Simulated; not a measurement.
# Bi4Co2CdS9, PBE +U: a self-consistent calculation at fixed positions

Program: an electronic-structure code (development build), plane waves with its own PAW datasets. The cell is a known structure type with other elements put in, then strained and with its atoms displaced. It was generated, and needn't be a real material.

## Input

Lengths are in Å, energies in eV and positions fractional. Keys for the starting density, mixing and convergence are left out.

```yaml
crystal:
  lattice:
    - [0.002465, 3.928173, 0.000735]
    - [6.455022, -1.960045, 0.006651]
    - [2.533087, -0.00114, -14.576134]
  atoms:
    - { symbol: Bi, position: [0.720408, 0.480216, 0.882496] }
    - { symbol: Bi, position: [0.237475, 0.514782, 0.132044] }
    - { symbol: Bi, position: [0.343322, 0.679742, 0.564013] }
    - { symbol: Bi, position: [0.626992, 0.30292, 0.436624] }
    - { symbol: Co, position: [0.02495, 0.071289, 0.693108], spin: 3.0 }
    - { symbol: Co, position: [0.918081, 0.910778, 0.31805], spin: -3.0 }
    - { symbol: Cd, position: [0.018199, 0.009273, 0.00065] }
    - { symbol: S, position: [0.63992, 0.283797, 0.032717] }
    - { symbol: S, position: [0.364853, 0.749088, 0.955263] }
    - { symbol: S, position: [0.091105, 0.21486, 0.839277] }
    - { symbol: S, position: [0.86147, 0.752025, 0.157395] }
    - { symbol: S, position: [0.952743, 0.00573, 0.490033] }
    - { symbol: S, position: [0.714215, 0.412766, 0.605201] }
    - { symbol: S, position: [0.243561, 0.576577, 0.390854] }
    - { symbol: S, position: [0.427107, 0.818715, 0.713736] }
    - { symbol: S, position: [0.623739, 0.18362, 0.274197] }
kpoints:
  mp_grid: { grid: [5, 3, 2], shift: [0.0, 0.5, 0.0] }
magnetization:
  spin_polarized: true
scf:
  occupations: { method: fermi_dirac }
hamiltonian:
  pseudopotentials: { kind: paw }
  xc: pbe
  hubbard:
    sites: [{ species: Co, l: d, u_eff: 2.87 }]
    projectors: all-electron-ortho-atomic
basis:
  ecutwfc: 420
```

## Result

- Free energy: -76211.5677 eV per cell, -4763.2230 eV per atom (its zero depends on the PAW datasets)
- Energy extrapolated to zero smearing: -76211.5625 eV per cell
- Valence electrons: 168
- k-points at the start of the run: 16
- Spin: collinear
- Total spin moment of the cell: about 0.0 μB

Electrons near each atom are the smooth valence density's integral over a sphere (radii in Å: Bi 1.40, Co 1.39, Cd 1.40, S 1.32). The spheres may overlap, only waves up to 11 Å⁻¹ are summed, and the values aren't ionic charges. The spin moments are the program's own, from other spheres that don't overlap.

| Atom | Electrons | Spin moment, μB |
|---|---|---|
| Bi 1 | 12.77 | 0.00 |
| Bi 2 | 12.69 | 0.00 |
| Bi 3 | 12.79 | 0.01 |
| Bi 4 | 12.78 | -0.01 |
| Co 5 | 15.82 | 2.53 |
| Co 6 | 15.75 | -2.54 |
| Cd 7 | 18.70 | 0.00 |
| S 8 | 5.43 | 0.01 |
| S 9 | 5.27 | 0.00 |
| S 10 | 5.32 | 0.03 |
| S 11 | 5.38 | -0.02 |
| S 12 | 5.31 | -0.02 |
| S 13 | 5.36 | 0.01 |
| S 14 | 5.35 | -0.02 |
| S 15 | 5.31 | 0.08 |
| S 16 | 5.25 | -0.08 |

Long-wave Fourier components of the smooth valence density, as its integral over the cell times exp(-iG·r), in electrons:

| h k l | d, Å | Re | Im |
|---|---|---|---|
| 0 0 1 | 14.579 | 1.10 | -0.58 |
| 0 0 2 | 7.289 | 16.9 | 2.02 |
| 0 1 0 | 6.362 | 11.3 | -0.69 |
| 0 1 1 | 6.233 | 5.85 | 0.68 |
| 0 1 -1 | 5.498 | -7.26 | -3.95 |
| 0 1 2 | 5.257 | 0.75 | 0.75 |
| 0 0 3 | 4.860 | 22.2 | -0.54 |
| 0 1 -2 | 4.434 | -18.3 | -4.50 |
| 0 1 3 | 4.224 | 33.4 | -4.32 |
| 1 0 0 | 3.755 | 25.1 | 4.39 |
| 1 -1 0 | 3.752 | 26.3 | 3.58 |
| 1 0 1 | 3.681 | 17.5 | -3.16 |
| 1 -1 -1 | 3.679 | 12.9 | -5.31 |
| 0 0 4 | 3.645 | -2.32 | 4.83 |

This state isn't known to be the ground state.
